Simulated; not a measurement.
# PdMn3N, r2SCAN: a self-consistent calculation at fixed positions

Program: an electronic-structure code (development build), plane waves with its own PAW datasets. The cell is strained, with displaced atoms. It was generated, and needn't be a real material.

## Input

Lengths are in Å, energies in eV and positions fractional. Keys for the starting density, mixing and convergence are left out.

```yaml
crystal:
  lattice:
    - [3.908495, 0.025672, -0.003473]
    - [0.025672, 3.932861, 0.001766]
    - [-0.003473, 0.001766, 3.956376]
  atoms:
    - { symbol: Pd, position: [0.016444, 0.026873, 0.008264] }
    - { symbol: Mn, position: [0.021682, 0.469208, 0.477763] }
    - { symbol: Mn, position: [0.516223, 0.027423, 0.441898] }
    - { symbol: Mn, position: [0.505721, 0.526993, 0.977648] }
    - { symbol: "N", position: [0.512538, 0.546322, 0.513269] }
kpoints:
  mp_grid: { grid: [5, 5, 5], shift: [0.0, 0.0, 0.0] }
magnetization:
  spin_polarized: false
scf:
  occupations: { method: gaussian, width: 0.02 }
  lower_state_search: "off"
hamiltonian:
  pseudopotentials: { kind: paw }
  xc: r2scan
basis:
  ecutwfc: 500
```

## Result

- Free energy: -19080.5499 eV per cell, -3816.1100 eV per atom (its zero depends on the PAW datasets)
- Energy extrapolated to zero smearing: -19080.5486 eV per cell
- Valence electrons: 68
- k-points at the start of the run: 63
- Spin: not polarised

Electrons near each atom are the smooth valence density's integral over a sphere (radii in Å: Pd 1.40, Mn 1.40, N 1.02). The spheres may overlap, only waves up to 11 Å⁻¹ are summed, and the values aren't ionic charges.

| Atom | Electrons |
|---|---|
| Pd 1 | 17.39 |
| Mn 2 | 14.86 |
| Mn 3 | 14.89 |
| Mn 4 | 14.90 |
| N 5 | 5.14 |

Long-wave Fourier components of the smooth valence density, as its integral over the cell times exp(-iG·r), in electrons:

| h k l | d, Å | Re | Im |
|---|---|---|---|
| 0 0 1 | 3.956 | -1.17 | -4.68 |
| 0 1 0 | 3.933 | -1.78 | -3.57 |
| 1 0 0 | 3.908 | -2.07 | -1.11 |
| 1 1 0 | 2.790 | 3.69 | -4.00 |
| 0 1 1 | 2.790 | 3.30 | -1.95 |
| 0 1 -1 | 2.788 | 5.85 | 6.76 |
| 1 0 -1 | 2.783 | 3.59 | -0.53 |
| 1 0 1 | 2.778 | 3.66 | -0.70 |
| 1 -1 0 | 2.754 | 4.44 | 5.21 |
| 1 1 -1 | 2.281 | 29.3 | -9.82 |
| 1 1 1 | 2.280 | 31.2 | 0.22 |
| 1 -1 -1 | 2.262 | 30.1 | -6.05 |
| 1 -1 1 | 2.258 | 30.0 | 4.02 |
| 0 0 2 | 1.978 | 28.9 | 7.89 |

This state isn't known to be the ground state.
